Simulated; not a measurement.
# Br6TeK2, PBE with spin-orbit coupling: a self-consistent calculation at fixed positions

Program: an electronic-structure code (development build), plane waves with its own PAW datasets. The cell matches entry 1534441 of the Crystallography Open Database, at 1.008 times its volume per atom.

## Input

Lengths are in Å, energies in eV and positions fractional. Keys for the starting density, mixing and convergence are left out.

```yaml
crystal:
  lattice:
    - [0.0, 5.403568, 5.403568]
    - [5.403568, 0.0, 5.403568]
    - [5.403568, 5.403568, 0.0]
  atoms:
    - { symbol: Br, position: [0.7518, 0.2482, 0.2482] }
    - { symbol: Br, position: [0.2482, 0.7518, 0.2482] }
    - { symbol: Br, position: [0.2482, 0.7518, 0.7518] }
    - { symbol: Br, position: [0.7518, 0.2482, 0.7518] }
    - { symbol: Br, position: [0.2482, 0.2482, 0.7518] }
    - { symbol: Br, position: [0.7518, 0.7518, 0.2482] }
    - { symbol: Te, position: [0.0, 0.0, 0.0] }
    - { symbol: K, position: [0.25, 0.25, 0.25] }
    - { symbol: K, position: [0.75, 0.75, 0.75] }
kpoints:
  mp_grid: { grid: [3, 3, 3], shift: [0.0, 0.0, 0.0] }
magnetization:
  noncollinear: true
  spin_orbit: true
scf:
  occupations: { method: gaussian, width: 0.0272 }
hamiltonian:
  pseudopotentials: { kind: paw_fr }
  xc: pbe
total_charge: -1
basis:
  ecutwfc: 420
```

## Result

- Free energy: -26763.5926 eV per cell, -2973.7325 eV per atom (its zero depends on the PAW datasets)
- Energy extrapolated to zero smearing: -26763.5893 eV per cell
- Valence electrons: 77
- k-points at the start of the run: 4
- Spin: spinor wavefunctions, with every site's spin moment under 0.01 μB

Electrons near each atom are the smooth valence density's integral over a sphere (radii in Å: Br 1.40, Te 1.40, K 1.40). The spheres may overlap, only waves up to 11 Å⁻¹ are summed, and the values aren't ionic charges.

| Atom | Electrons |
|---|---|
| Br 1 | 6.10 |
| Br 2 | 6.10 |
| Br 3 | 6.10 |
| Br 4 | 6.10 |
| Br 5 | 6.10 |
| Br 6 | 6.10 |
| Te 7 | 14.07 |
| K 8 | 7.78 |
| K 9 | 7.78 |

Long-wave Fourier components of the smooth valence density, as its integral over the cell times exp(-iG·r), in electrons:

| h k l | d, Å | Re | Im |
|---|---|---|---|
| 0 0 1 | 6.239 | 14.0 | 0.00 |
| 0 1 0 | 6.239 | 14.0 | 0.00 |
| 1 0 0 | 6.239 | 14.0 | 0.00 |
| 1 1 1 | 6.239 | 14.0 | 0.00 |
| 0 1 1 | 5.404 | 9.77 | 0.00 |
| 1 0 1 | 5.404 | 9.77 | 0.00 |
| 1 1 0 | 5.404 | 9.77 | 0.00 |
| 0 1 -1 | 3.821 | 14.8 | 0.00 |
| 1 0 -1 | 3.821 | 14.8 | 0.00 |
| 1 1 2 | 3.821 | 14.8 | 0.00 |
| 1 2 1 | 3.821 | 14.8 | 0.00 |
| 1 -1 0 | 3.821 | 14.8 | 0.00 |
| 2 1 1 | 3.821 | 14.8 | 0.00 |
| 0 1 2 | 3.259 | 9.84 | 0.00 |

This state isn't known to be the ground state.
